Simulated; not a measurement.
# VC, PBE: a self-consistent calculation at fixed positions

Program: an electronic-structure code (development build), plane waves with its own PAW datasets. The cell is a crystal's, with a point defect. It was generated, and needn't be a real material.

## Input

Lengths are in Å, energies in eV and positions fractional. Keys for the starting density, mixing and convergence are left out.

```yaml
crystal:
  lattice:
    - [-0.06279, 2.081743, 2.042927]
    - [2.043123, 0.014009, 1.966128]
    - [2.062154, 2.023975, -0.005023]
  atoms:
    - { symbol: V, position: [0.999373, 0.945243, 0.050007] }
    - { symbol: C, position: [0.527199, 0.492902, 0.439389] }
kpoints:
  mp_grid: { grid: [7, 8, 8], shift: [0.0, 0.5, 0.5] }
magnetization:
  spin_polarized: false
scf:
  occupations: { method: cold, width: 0.2503 }
  lower_state_search: "off"
hamiltonian:
  pseudopotentials: { kind: paw }
  xc: pbe
basis:
  ecutwfc: 420
```

## Result

- Free energy: -3163.7114 eV per cell, -1581.8557 eV per atom (its zero depends on the PAW datasets)
- Energy extrapolated to zero smearing: -3163.7115 eV per cell
- Valence electrons: 17
- k-points at the start of the run: 224
- Spin: not polarised

Electrons near each atom are the smooth valence density's integral over a sphere (radii in Å: V 1.40, C 1.06). The spheres may overlap, only waves up to 11 Å⁻¹ are summed, and the values aren't ionic charges.

| Atom | Electrons |
|---|---|
| V 1 | 13.47 |
| C 2 | 4.19 |

Long-wave Fourier components of the smooth valence density, as its integral over the cell times exp(-iG·r), in electrons:

| h k l | d, Å | Re | Im |
|---|---|---|---|
| 1 0 0 | 2.438 | 5.20 | 0.36 |
| 0 0 1 | 2.347 | 4.83 | -2.80 |
| 1 1 1 | 2.341 | 5.07 | -0.22 |
| 0 1 0 | 2.317 | 4.58 | 2.20 |
| 0 1 1 | 2.082 | 7.21 | 0.76 |
| 1 0 1 | 2.045 | 6.82 | -1.48 |
| 1 1 0 | 2.005 | 6.57 | 1.75 |
| 1 -1 0 | 1.474 | 3.79 | -1.28 |
| 1 0 -1 | 1.474 | 3.76 | 0.85 |
| 2 1 1 | 1.457 | 3.86 | 0.16 |
| 1 1 2 | 1.444 | 3.64 | -0.67 |
| 1 2 1 | 1.417 | 3.42 | 1.31 |
| 0 1 -1 | 1.407 | 2.93 | 1.84 |
| 1 -1 -1 | 1.275 | 2.50 | 0.02 |

This state isn't known to be the ground state.
